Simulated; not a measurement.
# O2HgCs2, BLYP: a self-consistent calculation at fixed positions

Program: an electronic-structure code (development build), plane waves with its own PAW datasets. The cell is strained, with displaced atoms. It was generated, and needn't be a real material.

## Input

Lengths are in Å, energies in eV and positions fractional. Keys for the starting density, mixing and convergence are left out.

```yaml
crystal:
  lattice:
    - [-0.093938, 4.553846, 0.005932]
    - [4.286482, -0.093938, 0.073625]
    - [1.973479, 2.22006, -7.328127]
  atoms:
    - { symbol: O, position: [0.127047, 0.15629, 0.729465] }
    - { symbol: O, position: [0.846214, 0.85063, 0.258095] }
    - { symbol: Hg, position: [0.996616, 0.991962, 0.995172] }
    - { symbol: Cs, position: [0.334472, 0.346782, 0.313899] }
    - { symbol: Cs, position: [0.646101, 0.642806, 0.690925] }
kpoints:
  mp_grid: { grid: [4, 4, 3], shift: [0.5, 0.5, 0.0] }
magnetization:
  spin_polarized: false
scf:
  occupations: { method: gaussian, width: 0.1561 }
  lower_state_search: "off"
hamiltonian:
  pseudopotentials: { kind: paw }
  xc: blyp
basis:
  ecutwfc: 420
```

## Result

- Free energy: -26358.7201 eV per cell, -5271.7440 eV per atom (its zero depends on the PAW datasets)
- Energy extrapolated to zero smearing: -26358.7201 eV per cell
- Valence electrons: 50
- k-points at the start of the run: 24
- Spin: not polarised

Electrons near each atom are the smooth valence density's integral over a sphere (radii in Å: O 0.95, Hg 1.40, Cs 1.40). The spheres may overlap, only waves up to 11 Å⁻¹ are summed, and the values aren't ionic charges.

| Atom | Electrons |
|---|---|
| O 1 | 5.58 |
| O 2 | 5.59 |
| Hg 3 | 18.92 |
| Cs 4 | 6.70 |
| Cs 5 | 6.70 |

Long-wave Fourier components of the smooth valence density, as the integral over the cell of the density times exp(-iG·r), in electrons:

| h k l | d, Å | Re | Im |
|---|---|---|---|
| 0 0 1 | 7.365 | 11.6 | 0.59 |
| 1 0 0 | 4.353 | 16.9 | 0.55 |
| 1 0 1 | 4.343 | 17.6 | 1.50 |
| 0 1 0 | 4.149 | 15.6 | 0.45 |
| 0 1 1 | 4.075 | 18.3 | 1.29 |
| 0 0 2 | 3.682 | -2.00 | 0.26 |
| 1 0 -1 | 3.344 | 12.6 | 0.06 |
| 1 0 2 | 3.331 | 13.2 | 0.12 |
| 0 1 -1 | 3.283 | 11.8 | 1.11 |
| 1 -1 0 | 3.187 | 29.1 | 0.79 |
| 0 1 2 | 3.174 | 12.8 | 1.08 |
| 1 1 1 | 3.054 | 27.7 | 2.68 |
| 1 -1 1 | 2.949 | 8.80 | -0.23 |
| 1 -1 -1 | 2.901 | 9.54 | -0.83 |

This state isn't known to be the ground state.
